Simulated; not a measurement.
# Cu2Ga2Se4, PBE: a self-consistent calculation at fixed positions

Program: an electronic-structure code (development build), plane waves with its own PAW datasets. The cell is strained, with displaced atoms. It was generated, and needn't be a real material.

## Input

Lengths are in Å, energies in eV and positions fractional. Keys for the starting density, mixing and convergence are left out.

```yaml
crystal:
  lattice:
    - [-3.2e-05, 5.62381, -0.000938]
    - [5.622705, -3.2e-05, 0.00058]
    - [2.810767, 2.81281, -5.515342]
  atoms:
    - { symbol: Cu, position: [0.00964, 0.020043, 0.00199] }
    - { symbol: Cu, position: [0.755682, 0.24813, 0.506364] }
    - { symbol: Ga, position: [0.50431, 0.496182, 0.002879] }
    - { symbol: Ga, position: [0.245045, 0.745603, 0.496863] }
    - { symbol: Se, position: [0.380868, 0.367846, 0.748135] }
    - { symbol: Se, position: [0.614025, 0.101166, 0.25921] }
    - { symbol: Se, position: [0.88595, 0.883081, 0.751589] }
    - { symbol: Se, position: [0.12625, 0.605811, 0.249638] }
kpoints:
  mp_grid: { grid: [4, 4, 3], shift: [0.5, 0.5, 0.5] }
magnetization:
  spin_polarized: false
scf:
  occupations: { method: fermi_dirac }
  lower_state_search: "off"
hamiltonian:
  pseudopotentials: { kind: paw }
  xc: pbe
basis:
  ecutwfc: 420
```

## Result

- Free energy: -42696.3104 eV per cell, -5337.0388 eV per atom (its zero depends on the PAW datasets)
- Energy extrapolated to zero smearing: -42696.3099 eV per cell
- Valence electrons: 128
- k-points at the start of the run: 24
- Spin: not polarised

Electrons near each atom are the smooth valence density's integral over a sphere (radii in Å: Cu 1.40, Ga 1.40, Se 1.40). The spheres may overlap, only waves up to 11 Å⁻¹ are summed, and the values aren't ionic charges.

| Atom | Electrons |
|---|---|
| Cu 1 | 18.62 |
| Cu 2 | 18.62 |
| Ga 3 | 12.09 |
| Ga 4 | 12.16 |
| Se 5 | 15.18 |
| Se 6 | 15.17 |
| Se 7 | 15.14 |
| Se 8 | 15.18 |

Long-wave Fourier components of the smooth valence density, as its integral over the cell times exp(-iG·r), in electrons:

| h k l | d, Å | Re | Im |
|---|---|---|---|
| 0 0 1 | 5.515 | -0.79 | 0.08 |
| 1 0 1 | 5.011 | 4.54 | -6.10 |
| 0 1 0 | 5.010 | 6.98 | -9.06 |
| 1 0 0 | 5.010 | 6.53 | 4.20 |
| 0 1 1 | 5.009 | 7.68 | 5.02 |
| 1 -1 0 | 3.976 | 0.06 | 2.64 |
| 1 1 1 | 3.976 | -0.39 | 1.67 |
| 1 -1 1 | 3.226 | 52.8 | 44.3 |
| 1 1 2 | 3.225 | 49.6 | -49.5 |
| 1 1 0 | 3.225 | 46.0 | 42.5 |
| 1 -1 -1 | 3.225 | 45.9 | -44.8 |
| 1 0 2 | 3.078 | 7.07 | 5.18 |
| 0 1 -1 | 3.078 | 3.49 | 3.57 |
| 1 0 -1 | 3.077 | 6.64 | -7.36 |

This state isn't known to be the ground state.
